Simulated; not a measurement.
# Mg2Sb2Eu, PBE: a self-consistent calculation at fixed positions

Program: an electronic-structure code (development build), plane waves with its own PAW datasets. The cell is strained, with displaced atoms. It was generated, and needn't be a real material.

## Input

Lengths are in Å, energies in eV and positions fractional. Keys for the starting density, mixing and convergence are left out.

```yaml
crystal:
  lattice:
    - [4.672478, -0.002778, 0.004798]
    - [-2.338645, 4.048093, -0.003937]
    - [0.007894, -0.002922, 7.697016]
  atoms:
    - { symbol: Mg, position: [0.297246, 0.639785, 0.612026] }
    - { symbol: Mg, position: [0.706391, 0.344749, 0.362999] }
    - { symbol: Sb, position: [0.659012, 0.350824, 0.786942] }
    - { symbol: Sb, position: [0.334673, 0.678308, 0.269598] }
    - { symbol: Eu, position: [0.950202, 0.981911, 0.998338] }
kpoints:
  mp_grid: { grid: [5, 5, 3], shift: [0.0, 0.0, 0.5] }
magnetization:
  spin_polarized: true
scf:
  occupations: { method: cold, width: 0.0941 }
hamiltonian:
  pseudopotentials: { kind: paw }
  xc: pbe
basis:
  ecutwfc: 420
```

## Result

- Free energy: -25586.2000 eV per cell, -5117.2400 eV per atom (its zero depends on the PAW datasets)
- Energy extrapolated to zero smearing: -25586.2199 eV per cell
- Valence electrons: 67
- k-points at the start of the run: 38
- Spin: collinear
- Total spin moment of the cell: about 7.0 μB

Electrons near each atom are the smooth valence density's integral over a sphere (radii in Å: Mg 1.40, Sb 1.40, Eu 1.40). The spheres may overlap, only waves up to 11 Å⁻¹ are summed, and the values aren't ionic charges. The spin moments are the program's own, from other spheres that don't overlap.

| Atom | Electrons | Spin moment, μB |
|---|---|---|
| Mg 1 | 8.91 | 0.00 |
| Mg 2 | 8.93 | 0.00 |
| Sb 3 | 13.25 | -0.03 |
| Sb 4 | 13.34 | -0.02 |
| Eu 5 | 14.82 | 6.80 |

Long-wave Fourier components of the smooth valence density, as its integral over the cell times exp(-iG·r), in electrons:

| h k l | d, Å | Re | Im |
|---|---|---|---|
| 0 0 1 | 7.697 | 3.63 | -1.09 |
| 1 -1 0 | 4.049 | -7.77 | 1.83 |
| 0 1 0 | 4.047 | -8.91 | 1.98 |
| 1 0 0 | 4.045 | -4.57 | 3.53 |
| 0 0 2 | 3.849 | -8.20 | 7.71 |
| 1 -1 1 | 3.586 | 26.4 | 1.12 |
| 0 1 -1 | 3.583 | 8.12 | -0.88 |
| 1 0 1 | 3.582 | 6.08 | 7.31 |
| 0 1 1 | 3.581 | 25.3 | -3.39 |
| 1 -1 -1 | 3.580 | 7.95 | -5.32 |
| 1 0 -1 | 3.578 | 19.9 | 7.29 |
| 1 -1 2 | 2.792 | 28.7 | 0.77 |
| 1 0 2 | 2.790 | 2.41 | -1.28 |
| 0 1 -2 | 2.790 | 4.97 | 3.89 |

This state isn't known to be the ground state.
